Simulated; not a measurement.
# Sc2Cd6, r2SCAN: a self-consistent calculation at fixed positions

Program: an electronic-structure code (development build), plane waves with its own PAW datasets. The cell is strained, with displaced atoms. It was generated, and needn't be a real material.

## Input

Lengths are in Å, energies in eV and positions fractional. Keys for the starting density, mixing and convergence are left out.

```yaml
crystal:
  lattice:
    - [3.109491, 5.465206, -0.018819]
    - [-3.271322, 5.55864, -0.053351]
    - [0.026475, -0.031945, 4.700424]
  atoms:
    - { symbol: Sc, position: [0.352509, 0.291894, 0.222049] }
    - { symbol: Sc, position: [0.659467, 0.687802, 0.723245] }
    - { symbol: Cd, position: [0.796315, 0.87328, 0.285456] }
    - { symbol: Cd, position: [0.258852, 0.604559, 0.707698] }
    - { symbol: Cd, position: [0.362559, 0.834758, 0.2373] }
    - { symbol: Cd, position: [0.137462, 0.18353, 0.832556] }
    - { symbol: Cd, position: [0.899261, 0.341326, 0.227266] }
    - { symbol: Cd, position: [0.708793, 0.137911, 0.851522] }
kpoints:
  mp_grid: { grid: [4, 3, 4], shift: [0.0, 0.5, 0.0] }
magnetization:
  spin_polarized: false
scf:
  occupations: { method: fermi_dirac }
  lower_state_search: "off"
hamiltonian:
  pseudopotentials: { kind: paw }
  xc: r2scan
basis:
  ecutwfc: 500
```

## Result

- Free energy: -53888.6417 eV per cell, -6736.0802 eV per atom (its zero depends on the PAW datasets)
- Energy extrapolated to zero smearing: -53888.5747 eV per cell
- Valence electrons: 142
- k-points at the start of the run: 26
- Spin: not polarised

Electrons near each atom are the smooth valence density's integral over a sphere (radii in Å: Sc 1.40, Cd 1.40). The spheres may overlap, only waves up to 11 Å⁻¹ are summed, and the values aren't ionic charges.

| Atom | Electrons |
|---|---|
| Sc 1 | 9.68 |
| Sc 2 | 9.51 |
| Cd 3 | 18.96 |
| Cd 4 | 18.84 |
| Cd 5 | 18.93 |
| Cd 6 | 19.15 |
| Cd 7 | 19.12 |
| Cd 8 | 18.98 |

Long-wave Fourier components of the smooth valence density, as its integral over the cell times exp(-iG·r), in electrons:

| h k l | d, Å | Re | Im |
|---|---|---|---|
| 0 1 0 | 5.592 | 10.5 | -6.16 |
| 1 1 0 | 5.510 | 1.39 | -7.17 |
| 1 0 0 | 5.452 | 3.38 | 0.31 |
| 0 0 1 | 4.700 | 13.9 | -5.46 |
| 0 1 -1 | 3.627 | -0.44 | -12.6 |
| 1 1 -1 | 3.599 | 15.2 | -18.9 |
| 0 1 1 | 3.570 | 18.8 | -30.5 |
| 1 0 1 | 3.564 | 15.0 | 0.57 |
| 1 0 -1 | 3.555 | -9.81 | 3.47 |
| 1 1 1 | 3.553 | -12.5 | 5.86 |
| 1 2 0 | 3.224 | -13.4 | 8.05 |
| 1 -1 0 | 3.189 | -9.11 | 34.3 |
| 2 1 0 | 3.144 | -21.2 | -17.2 |
| 0 2 0 | 2.796 | -28.4 | -0.01 |

This state isn't known to be the ground state.
